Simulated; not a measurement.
# Cs2Sb2Cd2Se6, PBE: a self-consistent calculation at fixed positions

Program: an electronic-structure code (development build), plane waves with its own PAW datasets. The cell is a known structure type with other elements put in, then strained and with its atoms displaced. It was generated, and needn't be a real material.

## Input

Lengths are in Å, energies in eV and positions fractional. Keys for the starting density, mixing and convergence are left out.

```yaml
crystal:
  lattice:
    - [4.367539, -0.001423, 0.018246]
    - [2.186417, -8.145939, 0.141256]
    - [-0.047788, 0.186087, -11.120488]
  atoms:
    - { symbol: Cs, position: [0.766477, 0.502103, 0.750243] }
    - { symbol: Cs, position: [0.287639, 0.486422, 0.252299] }
    - { symbol: Sb, position: [0.05798, 0.982055, 0.508133] }
    - { symbol: Sb, position: [0.046018, 0.990768, 0.001016] }
    - { symbol: Cd, position: [0.4172, 0.072803, 0.765728] }
    - { symbol: Cd, position: [0.501838, 0.956118, 0.254003] }
    - { symbol: Se, position: [0.411724, 0.254075, 0.52597] }
    - { symbol: Se, position: [0.654418, 0.760679, 0.036909] }
    - { symbol: Se, position: [0.691324, 0.719401, 0.465994] }
    - { symbol: Se, position: [0.350333, 0.23462, 0.935947] }
    - { symbol: Se, position: [0.077024, 0.891813, 0.768882] }
    - { symbol: Se, position: [0.931552, 0.121056, 0.2547] }
kpoints:
  mp_grid: { grid: [4, 3, 2], shift: [0.0, 0.5, 0.5] }
magnetization:
  spin_polarized: false
scf:
  occupations: { method: fermi_dirac }
  lower_state_search: "off"
hamiltonian:
  pseudopotentials: { kind: paw }
  xc: pbe
basis:
  ecutwfc: 420
```

## Result

- Free energy: -73639.7464 eV per cell, -6136.6455 eV per atom (its zero depends on the PAW datasets)
- Energy extrapolated to zero smearing: -73639.7452 eV per cell
- Valence electrons: 184
- k-points at the start of the run: 12
- Spin: not polarised

Electrons near each atom are the smooth valence density's integral over a sphere (radii in Å: Cs 1.40, Sb 1.40, Cd 1.40, Se 1.40). The spheres may overlap, only waves up to 11 Å⁻¹ are summed, and the values aren't ionic charges.

| Atom | Electrons |
|---|---|
| Cs 1 | 6.69 |
| Cs 2 | 6.68 |
| Sb 3 | 12.75 |
| Sb 4 | 12.86 |
| Cd 5 | 19.00 |
| Cd 6 | 18.73 |
| Se 7 | 14.82 |
| Se 8 | 14.91 |
| Se 9 | 14.83 |
| Se 10 | 15.16 |
| Se 11 | 15.13 |
| Se 12 | 15.03 |

Long-wave Fourier components of the smooth valence density, as its integral over the cell times exp(-iG·r), in electrons:

| h k l | d, Å | Re | Im |
|---|---|---|---|
| 0 0 1 | 11.116 | 1.55 | 2.21 |
| 0 1 0 | 8.142 | 68.8 | -2.57 |
| 0 1 -1 | 6.674 | 0.28 | 0.11 |
| 0 1 1 | 6.468 | 15.2 | 1.84 |
| 0 0 2 | 5.558 | -1.23 | 12.5 |
| 0 1 -2 | 4.662 | -23.5 | 3.17 |
| 0 1 2 | 4.521 | -12.0 | 12.7 |
| 1 1 0 | 4.219 | -25.0 | -7.85 |
| 1 0 0 | 4.218 | -17.3 | -9.78 |
| 0 2 0 | 4.071 | 6.84 | -5.10 |
| 1 1 -1 | 3.966 | 3.77 | -2.62 |
| 1 0 1 | 3.944 | 21.7 | -3.35 |
| 1 0 -1 | 3.943 | -18.6 | -6.66 |
| 1 1 1 | 3.923 | -11.4 | -5.35 |

This state isn't known to be the ground state.
